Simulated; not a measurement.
# Lu4Ru4B8, a composed functional: a self-consistent calculation at fixed positions

Program: an electronic-structure code (development build), plane waves with its own PAW datasets. The cell matches entry 1510751 of the Crystallography Open Database, at 0.966 times its volume per atom.

## Input

Lengths are in Å, energies in eV and positions fractional. Keys for the starting density, mixing and convergence are left out.

```yaml
crystal:
  lattice:
    - [5.74176059, 0.0, 0.0]
    - [0.0, 5.16847412, 0.0]
    - [0.0, 0.0, 6.21126245]
  atoms:
    - { symbol: Lu, position: [0.0105, 0.25, 0.1648] }
    - { symbol: Lu, position: [0.4895, 0.75, 0.6648] }
    - { symbol: Lu, position: [0.5105, 0.25, 0.3352] }
    - { symbol: Lu, position: [0.9895, 0.75, 0.8352] }
    - { symbol: Ru, position: [0.1816, 0.25, 0.6824] }
    - { symbol: Ru, position: [0.3184, 0.75, 0.1824] }
    - { symbol: Ru, position: [0.6816, 0.25, 0.8176] }
    - { symbol: Ru, position: [0.8184, 0.75, 0.3176] }
    - { symbol: B, position: [0.358, 0.084, 0.964] }
    - { symbol: B, position: [0.142, 0.916, 0.464] }
    - { symbol: B, position: [0.858, 0.416, 0.536] }
    - { symbol: B, position: [0.642, 0.584, 0.036] }
    - { symbol: B, position: [0.642, 0.916, 0.036] }
    - { symbol: B, position: [0.858, 0.084, 0.536] }
    - { symbol: B, position: [0.142, 0.584, 0.464] }
    - { symbol: B, position: [0.358, 0.416, 0.964] }
kpoints:
  mp_grid: { grid: [3, 4, 3], shift: [0.5, 0.5, 0.0] }
magnetization:
  spin_polarized: false
scf:
  occupations: { method: fermi_dirac, width: 0.0301 }
  lower_state_search: "off"
hamiltonian:
  pseudopotentials: { kind: paw }
  xc: { exchange: r2scan, correlation: pbe }
basis:
  ecutwfc: 500
```

## Result

- Free energy: -83790.5800 eV per cell, -5236.9112 eV per atom (its zero depends on the PAW datasets)
- Energy extrapolated to zero smearing: -83790.5658 eV per cell
- Valence electrons: 188
- k-points at the start of the run: 8
- Spin: not polarised

Electrons near each atom are the smooth valence density's integral over a sphere (radii in Å: Lu 1.40, Ru 1.40, B 1.15). The spheres may overlap, only waves up to 11 Å⁻¹ are summed, and the values aren't ionic charges.

| Atom | Electrons |
|---|---|
| Lu 1 | 23.18 |
| Lu 2 | 23.18 |
| Lu 3 | 23.18 |
| Lu 4 | 23.18 |
| Ru 5 | 15.63 |
| Ru 6 | 15.63 |
| Ru 7 | 15.63 |
| Ru 8 | 15.63 |
| B 9 | 3.31 |
| B 10 | 3.31 |
| B 11 | 3.31 |
| B 12 | 3.31 |
| B 13 | 3.31 |
| B 14 | 3.31 |
| B 15 | 3.31 |
| B 16 | 3.31 |

Long-wave Fourier components of the smooth valence density, as its integral over the cell times exp(-iG·r), in electrons:

| h k l | d, Å | Re | Im |
|---|---|---|---|
| 1 0 1 | 4.216 | 22.8 | 0.00 |
| 1 0 -1 | 4.216 | 22.8 | 0.00 |
| 0 1 1 | 3.973 | -23.1 | 0.00 |
| 0 1 -1 | 3.973 | 23.1 | 0.00 |
| 1 1 1 | 3.267 | 8.20 | 0.00 |
| 1 1 -1 | 3.267 | 8.20 | 0.00 |
| 1 -1 1 | 3.267 | -8.20 | 0.00 |
| 1 -1 -1 | 3.267 | -8.20 | 0.00 |
| 0 0 2 | 3.106 | -49.4 | 0.00 |
| 2 0 0 | 2.871 | 39.7 | 0.00 |
| 1 0 2 | 2.732 | -24.7 | 0.00 |
| 1 0 -2 | 2.732 | 24.7 | 0.00 |
| 2 0 1 | 2.606 | 14.2 | 0.00 |
| 2 0 -1 | 2.606 | -14.2 | 0.00 |

This state isn't known to be the ground state.
